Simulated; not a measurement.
# As2Os2Cs2, PBE with spin-orbit coupling: a self-consistent calculation at fixed positions

Program: an electronic-structure code (development build), plane waves with its own PAW datasets. The cell is a known structure type with other elements put in, at an estimated volume. It was generated, and needn't be a real material.

## Input

Lengths are in Å, energies in eV and positions fractional. Keys for the starting density, mixing and convergence are left out.

```yaml
crystal:
  lattice:
    - [4.423161, 0.0, 0.0]
    - [0.0, 4.423161, 0.0]
    - [0.0, 0.0, 8.106448]
  atoms:
    - { symbol: As, position: [0.0, 0.5, 0.1884] }
    - { symbol: As, position: [0.5, 0.0, 0.8116] }
    - { symbol: Os, position: [0.0, 0.0, 0.0] }
    - { symbol: Os, position: [0.5, 0.5, 0.0] }
    - { symbol: Cs, position: [0.0, 0.5, 0.6434] }
    - { symbol: Cs, position: [0.5, 0.0, 0.3566] }
kpoints:
  mp_grid: { grid: [4, 4, 3], shift: [0.0, 0.0, 0.0] }
magnetization:
  noncollinear: true
  spin_orbit: true
scf:
  occupations: { method: fermi_dirac }
hamiltonian:
  pseudopotentials: { kind: paw_fr }
  xc: pbe
basis:
  ecutwfc: 420
```

## Result

- Free energy: -43888.8591 eV per cell, -7314.8099 eV per atom (its zero depends on the PAW datasets)
- Energy extrapolated to zero smearing: -43888.8079 eV per cell
- Valence electrons: 80
- k-points at the start of the run: 12
- Spin: spinor wavefunctions, with every site's spin moment under 0.01 μB

Electrons near each atom are the smooth valence density's integral over a sphere (radii in Å: As 1.40, Os 1.40, Cs 1.40). The spheres may overlap, only waves up to 11 Å⁻¹ are summed, and the values aren't ionic charges.

| Atom | Electrons |
|---|---|
| As 1 | 14.10 |
| As 2 | 14.10 |
| Os 3 | 14.53 |
| Os 4 | 14.53 |
| Cs 5 | 6.73 |
| Cs 6 | 6.73 |

Long-wave Fourier components of the smooth valence density, as its integral over the cell times exp(-iG·r), in electrons:

| h k l | d, Å | Re | Im |
|---|---|---|---|
| 0 0 1 | 8.106 | 30.9 | 0.00 |
| 0 0 2 | 4.053 | 3.86 | 0.00 |
| 0 1 1 | 3.883 | 0.00 | 14.4 |
| 0 1 -1 | 3.883 | 0.00 | -14.4 |
| 1 0 1 | 3.883 | 0.00 | -14.4 |
| 1 0 -1 | 3.883 | 0.00 | 14.4 |
| 1 1 0 | 3.128 | -8.33 | 0.00 |
| 1 -1 0 | 3.128 | -8.33 | 0.00 |
| 0 1 2 | 2.988 | 0.00 | 19.6 |
| 0 1 -2 | 2.988 | 0.00 | -19.6 |
| 1 0 2 | 2.988 | 0.00 | -19.6 |
| 1 0 -2 | 2.988 | 0.00 | 19.6 |
| 1 1 1 | 2.918 | 13.8 | 0.00 |
| 1 1 -1 | 2.918 | 13.8 | 0.00 |

This state isn't known to be the ground state.
